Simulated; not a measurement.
# HgBe, a composed functional: a self-consistent calculation at fixed positions

Program: an electronic-structure code (development build), plane waves with its own PAW datasets. The cell is a known structure type with other elements put in, at an estimated volume. It was generated, and needn't be a real material.

## Input

Lengths are in Å, energies in eV and positions fractional. Keys for the starting density, mixing and convergence are left out.

```yaml
crystal:
  lattice:
    - [3.058523, 0.0, 0.0]
    - [0.0, 3.058523, 0.0]
    - [0.0, 0.0, 3.058523]
  atoms:
    - { symbol: Hg, position: [0.0, 0.0, 0.0] }
    - { symbol: Be, position: [0.5, 0.5, 0.5] }
kpoints:
  mp_grid: { grid: [4, 4, 4], shift: [0, 0, 0] }
magnetization:
  spin_polarized: false
scf:
  occupations: { method: fermi_dirac }
hamiltonian:
  pseudopotentials: { kind: paw }
  xc:
    exchange: pbe
    correlation: pbe
    exx: [{ coeff: 0.293, omega: 0.564 }, { coeff: 0.094 }]
basis:
  ecutwfc: 420
```

## Result

The hybrid ran on the mesh above. Its free energy and density were then corrected to a 6×6×6 mesh, by adding the change that a PBE run showed between the two meshes.

- Free energy: -13907.8004 eV per cell, -6953.9002 eV per atom (its zero depends on the PAW datasets)
- Valence electrons: 22
- k-points at the start of the run: 10
- Spin: not polarised

Electrons near each atom are the smooth valence density's integral over a sphere (radii in Å: Hg 1.40, Be 1.31). The spheres may overlap, only waves up to 11 Å⁻¹ are summed, and the values aren't ionic charges.

| Atom | Electrons |
|---|---|
| Hg 1 | 18.81 |
| Be 2 | 1.69 |

Long-wave Fourier components of the smooth valence density, as its integral over the cell times exp(-iG·r), in electrons:

| h k l | d, Å | Re | Im |
|---|---|---|---|
| 0 0 1 | 3.058 | 12.2 | 0.00 |
| 0 1 0 | 3.058 | 12.2 | 0.00 |
| 1 0 0 | 3.058 | 12.2 | 0.00 |
| 0 1 1 | 2.163 | 8.72 | 0.00 |
| 0 1 -1 | 2.163 | 8.72 | 0.00 |
| 1 0 1 | 2.163 | 8.72 | 0.00 |
| 1 0 -1 | 2.163 | 8.72 | 0.00 |
| 1 1 0 | 2.163 | 8.72 | 0.00 |
| 1 -1 0 | 2.163 | 8.72 | 0.00 |
| 1 1 1 | 1.766 | 6.27 | 0.00 |
| 1 1 -1 | 1.766 | 6.27 | 0.00 |
| 1 -1 1 | 1.766 | 6.27 | 0.00 |
| 1 -1 -1 | 1.766 | 6.27 | 0.00 |
| 0 0 2 | 1.529 | 4.46 | 0.00 |

This state isn't known to be the ground state.
